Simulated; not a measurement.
# Zn4P6I2, PBE: a self-consistent calculation at fixed positions

Program: an electronic-structure code (development build), plane waves with its own PAW datasets. The cell is a known structure type with other elements put in, then strained and with its atoms displaced. It was generated, and needn't be a real material.

## Input

Lengths are in Å, energies in eV and positions fractional. Keys for the starting density, mixing and convergence are left out.

```yaml
crystal:
  lattice:
    - [4.072164, 4.630482, -0.077316]
    - [3.933756, -4.508251, -0.000393]
    - [1.312317, 0.080007, -7.236767]
  atoms:
    - { symbol: Zn, position: [0.138343, 0.859514, 0.997025] }
    - { symbol: Zn, position: [0.859599, 0.142517, 0.501493] }
    - { symbol: Zn, position: [0.653636, 0.356951, 0.935089] }
    - { symbol: Zn, position: [0.357527, 0.643774, 0.428406] }
    - { symbol: P, position: [0.188669, 0.106729, 0.675597] }
    - { symbol: P, position: [0.105182, 0.192095, 0.175356] }
    - { symbol: P, position: [0.038155, 0.455043, 0.958922] }
    - { symbol: P, position: [0.447862, 0.035874, 0.460998] }
    - { symbol: P, position: [0.434793, 0.345723, 0.24345] }
    - { symbol: P, position: [0.342079, 0.432315, 0.731944] }
    - { symbol: I, position: [0.62097, 0.868742, 0.947103] }
    - { symbol: I, position: [0.868276, 0.614373, 0.439641] }
kpoints:
  mp_grid: { grid: [3, 3, 3], shift: [0.5, 0.0, 0.0] }
magnetization:
  spin_polarized: false
scf:
  occupations: { method: fermi_dirac }
  lower_state_search: "off"
hamiltonian:
  pseudopotentials: { kind: paw }
  xc: pbe
basis:
  ecutwfc: 420
```

## Result

- Free energy: -32838.6527 eV per cell, -2736.5544 eV per atom (its zero depends on the PAW datasets)
- Energy extrapolated to zero smearing: -32838.6525 eV per cell
- Valence electrons: 112
- k-points at the start of the run: 14
- Spin: not polarised

Electrons near each atom are the smooth valence density's integral over a sphere (radii in Å: Zn 1.40, P 1.39, I 1.40). The spheres may overlap, only waves up to 11 Å⁻¹ are summed, and the values aren't ionic charges.

| Atom | Electrons |
|---|---|
| Zn 1 | 11.09 |
| Zn 2 | 11.04 |
| Zn 3 | 11.14 |
| Zn 4 | 11.26 |
| P 5 | 4.73 |
| P 6 | 4.62 |
| P 7 | 4.60 |
| P 8 | 4.63 |
| P 9 | 4.61 |
| P 10 | 4.64 |
| I 11 | 15.09 |
| I 12 | 15.10 |

Long-wave Fourier components of the smooth valence density, as its integral over the cell times exp(-iG·r), in electrons:

| h k l | d, Å | Re | Im |
|---|---|---|---|
| 0 0 1 | 7.223 | 0.13 | -0.75 |
| 1 0 0 | 6.039 | -0.81 | 8.60 |
| 0 1 0 | 5.881 | -2.07 | 7.72 |
| 1 0 1 | 5.033 | -14.2 | -4.65 |
| 0 1 1 | 4.881 | 16.0 | 7.60 |
| 1 -1 0 | 4.567 | -3.71 | 0.14 |
| 1 0 -1 | 4.316 | -6.55 | 3.94 |
| 0 1 -1 | 4.296 | 6.99 | -3.78 |
| 1 1 0 | 3.931 | 7.48 | -3.13 |
| 1 -1 1 | 3.889 | -2.00 | -8.84 |
| 1 -1 -1 | 3.832 | 1.71 | -8.82 |
| 1 1 1 | 3.761 | -0.18 | 0.49 |
| 0 0 2 | 3.611 | 44.6 | 26.9 |
| 1 0 2 | 3.336 | -7.11 | 6.90 |

This state isn't known to be the ground state.
